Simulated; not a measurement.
# Se8Nb4Co4, PBE: a self-consistent calculation at fixed positions

Program: an electronic-structure code (development build), plane waves with its own PAW datasets. The cell is a known structure type with other elements put in, then strained and with its atoms displaced. It was generated, and needn't be a real material.

## Input

Lengths are in Å, energies in eV and positions fractional. Keys for the starting density, mixing and convergence are left out.

```yaml
crystal:
  lattice:
    - [7.770436, -0.088786, -0.047968]
    - [-0.068512, 5.970789, 0.074961]
    - [-3.491401, 0.122336, 6.658058]
  atoms:
    - { symbol: Se, position: [0.168586, 0.737035, 0.087417] }
    - { symbol: Se, position: [0.820306, 0.249797, 0.4149] }
    - { symbol: Se, position: [0.821651, 0.249984, 0.910275] }
    - { symbol: Se, position: [0.179444, 0.754416, 0.595331] }
    - { symbol: Se, position: [0.730206, 0.75191, 0.628841] }
    - { symbol: Se, position: [0.284284, 0.250367, 0.874062] }
    - { symbol: Se, position: [0.266953, 0.257422, 0.366674] }
    - { symbol: Se, position: [0.725329, 0.757877, 0.13332] }
    - { symbol: Nb, position: [0.501393, 0.480133, 0.205662] }
    - { symbol: Nb, position: [0.50966, 0.977936, 0.306343] }
    - { symbol: Nb, position: [0.515521, 0.510103, 0.804371] }
    - { symbol: Nb, position: [0.505984, 0.000765, 0.715371] }
    - { symbol: Co, position: [0.386613, 0.650069, 0.456829] }
    - { symbol: Co, position: [0.627504, 0.170408, 0.071394] }
    - { symbol: Co, position: [0.611654, 0.347457, 0.577172] }
    - { symbol: Co, position: [0.375436, 0.857444, 0.915803] }
kpoints:
  mp_grid: { grid: [3, 3, 3], shift: [0.0, 0.0, 0.5] }
magnetization:
  spin_polarized: false
scf:
  occupations: { method: fermi_dirac }
  lower_state_search: "off"
hamiltonian:
  pseudopotentials: { kind: paw }
  xc: pbe
basis:
  ecutwfc: 420
```

## Result

- Free energy: -82474.6352 eV per cell, -5154.6647 eV per atom (its zero depends on the PAW datasets)
- Energy extrapolated to zero smearing: -82474.4397 eV per cell
- Valence electrons: 248
- k-points at the start of the run: 14
- Spin: not polarised

Electrons near each atom are the smooth valence density's integral over a sphere (radii in Å: Se 1.40, Nb 1.40, Co 1.39). The spheres may overlap, only waves up to 11 Å⁻¹ are summed, and the values aren't ionic charges.

| Atom | Electrons |
|---|---|
| Se 1 | 15.01 |
| Se 2 | 15.13 |
| Se 3 | 15.20 |
| Se 4 | 15.17 |
| Se 5 | 15.17 |
| Se 6 | 15.18 |
| Se 7 | 15.06 |
| Se 8 | 15.12 |
| Nb 9 | 11.48 |
| Nb 10 | 11.41 |
| Nb 11 | 11.62 |
| Nb 12 | 11.59 |
| Co 13 | 17.22 |
| Co 14 | 17.26 |
| Co 15 | 17.28 |
| Co 16 | 17.29 |

Long-wave Fourier components of the smooth valence density, as its integral over the cell times exp(-iG·r), in electrons:

| h k l | d, Å | Re | Im |
|---|---|---|---|
| 1 0 0 | 6.859 | -74.1 | 2.91 |
| 0 0 1 | 6.635 | -0.43 | 4.72 |
| 1 0 -1 | 6.546 | -0.77 | 4.93 |
| 0 1 0 | 5.968 | -1.48 | -0.94 |
| 1 -1 0 | 4.522 | -26.9 | -0.87 |
| 0 1 1 | 4.493 | 15.1 | -1.98 |
| 1 -1 -1 | 4.484 | -23.6 | -1.55 |
| 1 1 0 | 4.483 | 29.2 | 2.39 |
| 0 1 -1 | 4.383 | 21.9 | -4.65 |
| 1 1 -1 | 4.340 | -23.6 | -0.65 |
| 1 0 1 | 3.934 | 3.78 | -3.08 |
| 2 0 -1 | 3.879 | 2.53 | -2.24 |
| 1 0 -2 | 3.757 | -25.0 | -0.16 |
| 2 0 0 | 3.430 | -38.2 | -3.11 |

This state isn't known to be the ground state.
